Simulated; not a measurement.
# Cs4Pb4F12, r2SCAN: a self-consistent calculation at fixed positions

Program: an electronic-structure code (development build), plane waves with its own PAW datasets. The cell is disordered. It was generated, and needn't be a real material.

## Input

Lengths are in Å, energies in eV and positions fractional. Keys for the starting density, mixing and convergence are left out.

```yaml
crystal:
  lattice:
    - [8.553693, -2.019515, 0.573108]
    - [-1.872338, 7.856641, -1.82949]
    - [0.086872, 0.074302, 7.720622]
  atoms:
    - { symbol: Cs, position: [0.57981, 0.710235, 0.244825] }
    - { symbol: Cs, position: [0.225705, 0.709547, 0.66191] }
    - { symbol: Cs, position: [0.422972, 0.299904, 0.571833] }
    - { symbol: Cs, position: [0.570229, 0.159987, 0.039378] }
    - { symbol: Pb, position: [0.033683, 0.283433, 0.173553] }
    - { symbol: Pb, position: [0.822194, 0.293682, 0.652483] }
    - { symbol: Pb, position: [0.981253, 0.940919, 0.504442] }
    - { symbol: Pb, position: [0.846411, 0.526297, 0.387177] }
    - { symbol: F, position: [0.37252, 0.556599, 0.897053] }
    - { symbol: F, position: [0.76082, 0.135738, 0.344441] }
    - { symbol: F, position: [0.831841, 0.000386, 0.980972] }
    - { symbol: F, position: [0.087211, 0.294629, 0.709886] }
    - { symbol: F, position: [0.30555, 0.885307, 0.330573] }
    - { symbol: F, position: [0.214701, 0.104915, 0.1792] }
    - { symbol: F, position: [0.307661, 0.31439, 0.050305] }
    - { symbol: F, position: [0.98058, 0.786569, 0.007016] }
    - { symbol: F, position: [0.979755, 0.970861, 0.193281] }
    - { symbol: F, position: [0.561287, 0.012456, 0.547877] }
    - { symbol: F, position: [0.987798, 0.959468, 0.824435] }
    - { symbol: F, position: [0.198024, 0.619846, 0.2527] }
kpoints:
  mp_grid: { grid: [3, 3, 3], shift: [0.5, 0.5, 0.0] }
magnetization:
  spin_polarized: false
scf:
  occupations: { method: fermi_dirac, width: 0.0266 }
  lower_state_search: "off"
hamiltonian:
  pseudopotentials: { kind: paw }
  xc: r2scan
basis:
  ecutwfc: 500
```

## Result

- Free energy: -80136.5204 eV per cell, -4006.8260 eV per atom (its zero depends on the PAW datasets)
- Energy extrapolated to zero smearing: -80136.4880 eV per cell
- Valence electrons: 176
- k-points at the start of the run: 14
- Spin: not polarised

Electrons near each atom are the smooth valence density's integral over a sphere (radii in Å: Cs 1.40, Pb 1.40, F 0.96). The spheres may overlap, only waves up to 11 Å⁻¹ are summed, and the values aren't ionic charges.

| Atom | Electrons |
|---|---|
| Cs 1 | 6.67 |
| Cs 2 | 6.68 |
| Cs 3 | 6.67 |
| Cs 4 | 6.68 |
| Pb 5 | 11.71 |
| Pb 6 | 11.85 |
| Pb 7 | 11.77 |
| Pb 8 | 11.99 |
| F 9 | 6.61 |
| F 10 | 6.68 |
| F 11 | 6.62 |
| F 12 | 6.64 |
| F 13 | 6.58 |
| F 14 | 6.57 |
| F 15 | 6.58 |
| F 16 | 6.53 |
| F 17 | 6.60 |
| F 18 | 6.66 |
| F 19 | 6.57 |
| F 20 | 6.61 |

Long-wave Fourier components of the smooth valence density, as the integral over the cell of the density times exp(-iG·r), in electrons:

| h k l | d, Å | Re | Im |
|---|---|---|---|
| 1 0 0 | 7.856 | 36.2 | -0.88 |
| 0 0 1 | 7.539 | -7.28 | -22.0 |
| 0 1 0 | 7.235 | 19.0 | -17.3 |
| 1 -1 0 | 7.148 | 3.77 | 11.0 |
| 0 1 -1 | 5.848 | -4.32 | 2.24 |
| 1 -1 1 | 5.717 | 22.8 | 10.5 |
| 1 0 -1 | 5.513 | 3.21 | -9.76 |
| 1 0 1 | 5.369 | -2.76 | -18.7 |
| 1 -1 -1 | 4.782 | 30.2 | 13.1 |
| 0 1 1 | 4.759 | 6.77 | -6.58 |
| 1 1 0 | 4.426 | 20.9 | 8.66 |
| 2 -1 0 | 4.367 | 20.6 | -12.3 |
| 1 1 -1 | 4.073 | 12.1 | 4.74 |
| 1 -2 0 | 4.044 | 2.02 | -6.92 |

This state isn't known to be the ground state.
